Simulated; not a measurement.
# RuIO, a composed functional: a self-consistent calculation at fixed positions

Program: an electronic-structure code (development build), plane waves with its own PAW datasets. The system is an isolated atom, molecule or cluster in a periodic box.

## Input

Lengths are in Å, energies in eV and positions fractional. Keys for the starting density, mixing and convergence are left out.

```yaml
crystal:
  lattice:
    - [14.824491, 0.0, 0.0]
    - [0.0, 14.824491, 0.0]
    - [0.0, 0.0, 14.824491]
  atoms:
    - { symbol: Ru, position: [0.5, 0.5, 0.5] }
    - { symbol: I, position: [0.5, 0.5, 0.680159511] }
    - { symbol: O, position: [0.5, 0.5, 0.368410431] }
kpoints:
  mp_grid: { grid: [1, 1, 1], shift: [0, 0, 0] }
magnetization:
  spin_polarized: false
scf:
  occupations: { method: fermi_dirac }
hamiltonian:
  pseudopotentials: { kind: paw }
  xc: { preset: r2scan0, exx: 0.054 }
total_charge: -1
basis:
  ecutwfc: 500
```

## Result

- Free energy: -13983.4951 eV per cell, -4661.1650 eV per atom (its zero depends on the PAW datasets)
- Valence electrons: 40
- k-points at the start of the run: 1
- Spin: not polarised

Electrons near each atom are the smooth valence density's integral over a sphere (radii in Å: Ru 1.40, I 1.40, O 0.95). The spheres may overlap, only waves up to 11 Å⁻¹ are summed, and the values aren't ionic charges.

| Atom | Electrons |
|---|---|
| Ru 1 | 14.76 |
| I 2 | 15.12 |
| O 3 | 5.42 |

Long-wave Fourier components of the smooth valence density, as its integral over the cell times exp(-iG·r), in electrons:

| h k l | d, Å | Re | Im |
|---|---|---|---|
| 0 0 1 | 14.825 | -27.2 | 10.6 |
| 0 1 0 | 14.825 | -38.9 | 0.00 |
| 1 0 0 | 14.825 | -38.9 | 0.00 |
| 0 1 1 | 10.482 | 26.5 | -10.3 |
| 0 1 -1 | 10.482 | 26.5 | 10.3 |
| 1 0 1 | 10.482 | 26.5 | -10.3 |
| 1 0 -1 | 10.482 | 26.5 | 10.3 |
| 1 1 0 | 10.482 | 38.0 | 0.00 |
| 1 -1 0 | 10.482 | 38.0 | 0.00 |
| 1 1 1 | 8.559 | -25.9 | 9.95 |
| 1 1 -1 | 8.559 | -25.9 | -9.95 |
| 1 -1 1 | 8.559 | -25.9 | 9.95 |
| 1 -1 -1 | 8.559 | -25.9 | -9.95 |
| 0 0 2 | 7.412 | 4.17 | -5.99 |

This state isn't known to be the ground state.
